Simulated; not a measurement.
# N8C4Pb4, PBE: a self-consistent calculation at fixed positions

Program: an electronic-structure code (development build), plane waves with its own PAW datasets. The cell matches entry 2310547 of the Crystallography Open Database, at 0.974 times its volume per atom.

## Input

Lengths are in Å, energies in eV and positions fractional. Keys for the starting density, mixing and convergence are left out.

```yaml
crystal:
  lattice:
    - [5.504438, 0.0, 0.0]
    - [0.0, 11.629401, 0.0]
    - [0.0, 0.0, 3.833182]
  atoms:
    - { symbol: "N", position: [0.43, 0.144, 0.475] }
    - { symbol: "N", position: [0.57, 0.856, 0.975] }
    - { symbol: "N", position: [0.07, 0.644, 0.975] }
    - { symbol: "N", position: [0.93, 0.356, 0.475] }
    - { symbol: C, position: [0.62, 0.102, 0.46] }
    - { symbol: C, position: [0.38, 0.898, 0.96] }
    - { symbol: C, position: [0.88, 0.602, 0.96] }
    - { symbol: C, position: [0.12, 0.398, 0.46] }
    - { symbol: Pb, position: [0.1071, 0.1359, 0.0] }
    - { symbol: Pb, position: [0.8929, 0.8641, 0.5] }
    - { symbol: Pb, position: [0.3929, 0.6359, 0.5] }
    - { symbol: Pb, position: [0.6071, 0.3641, 0.0] }
    - { symbol: "N", position: [0.826, 0.059, 0.45] }
    - { symbol: "N", position: [0.174, 0.941, 0.95] }
    - { symbol: "N", position: [0.674, 0.559, 0.95] }
    - { symbol: "N", position: [0.326, 0.441, 0.45] }
kpoints:
  mp_grid: { grid: [3, 2, 5], shift: [0.0, 0.5, 0.0] }
magnetization:
  spin_polarized: false
scf:
  occupations: { method: fermi_dirac }
  lower_state_search: "off"
hamiltonian:
  pseudopotentials: { kind: paw }
  xc: pbe
basis:
  ecutwfc: 420
```

## Result

- Free energy: -51698.2039 eV per cell, -3231.1377 eV per atom (its zero depends on the PAW datasets)
- Energy extrapolated to zero smearing: -51698.2039 eV per cell
- Valence electrons: 112
- k-points at the start of the run: 6
- Spin: not polarised

Electrons near each atom are the smooth valence density's integral over a sphere (radii in Å: N 1.02, C 1.06, Pb 1.40). The spheres may overlap, only waves up to 11 Å⁻¹ are summed, and the values aren't ionic charges.

| Atom | Electrons |
|---|---|
| N 1 | 5.43 |
| N 2 | 5.43 |
| N 3 | 5.43 |
| N 4 | 5.43 |
| C 5 | 5.49 |
| C 6 | 5.49 |
| C 7 | 5.49 |
| C 8 | 5.49 |
| Pb 9 | 11.90 |
| Pb 10 | 11.90 |
| Pb 11 | 11.90 |
| Pb 12 | 11.90 |
| N 13 | 5.34 |
| N 14 | 5.34 |
| N 15 | 5.34 |
| N 16 | 5.34 |

Long-wave Fourier components of the smooth valence density, as its integral over the cell times exp(-iG·r), in electrons:

| h k l | d, Å | Re | Im |
|---|---|---|---|
| 0 2 0 | 5.815 | 6.62 | 0.00 |
| 1 1 0 | 4.975 | 12.4 | 0.00 |
| 1 -1 0 | 4.975 | 12.4 | 0.00 |
| 1 2 0 | 3.997 | -13.1 | 0.00 |
| 1 -2 0 | 3.997 | 13.1 | 0.00 |
| 0 1 1 | 3.640 | -5.16 | -2.99 |
| 0 1 -1 | 3.640 | 5.16 | -2.99 |
| 1 3 0 | 3.169 | -3.53 | 0.00 |
| 1 -3 0 | 3.169 | -3.53 | 0.00 |
| 1 1 1 | 3.037 | 4.25 | -24.3 |
| 1 1 -1 | 3.037 | -4.25 | -24.3 |
| 1 -1 1 | 3.037 | 4.25 | -24.3 |
| 1 -1 -1 | 3.037 | -4.25 | -24.3 |
| 0 4 0 | 2.907 | -45.4 | 0.00 |

This state isn't known to be the ground state.
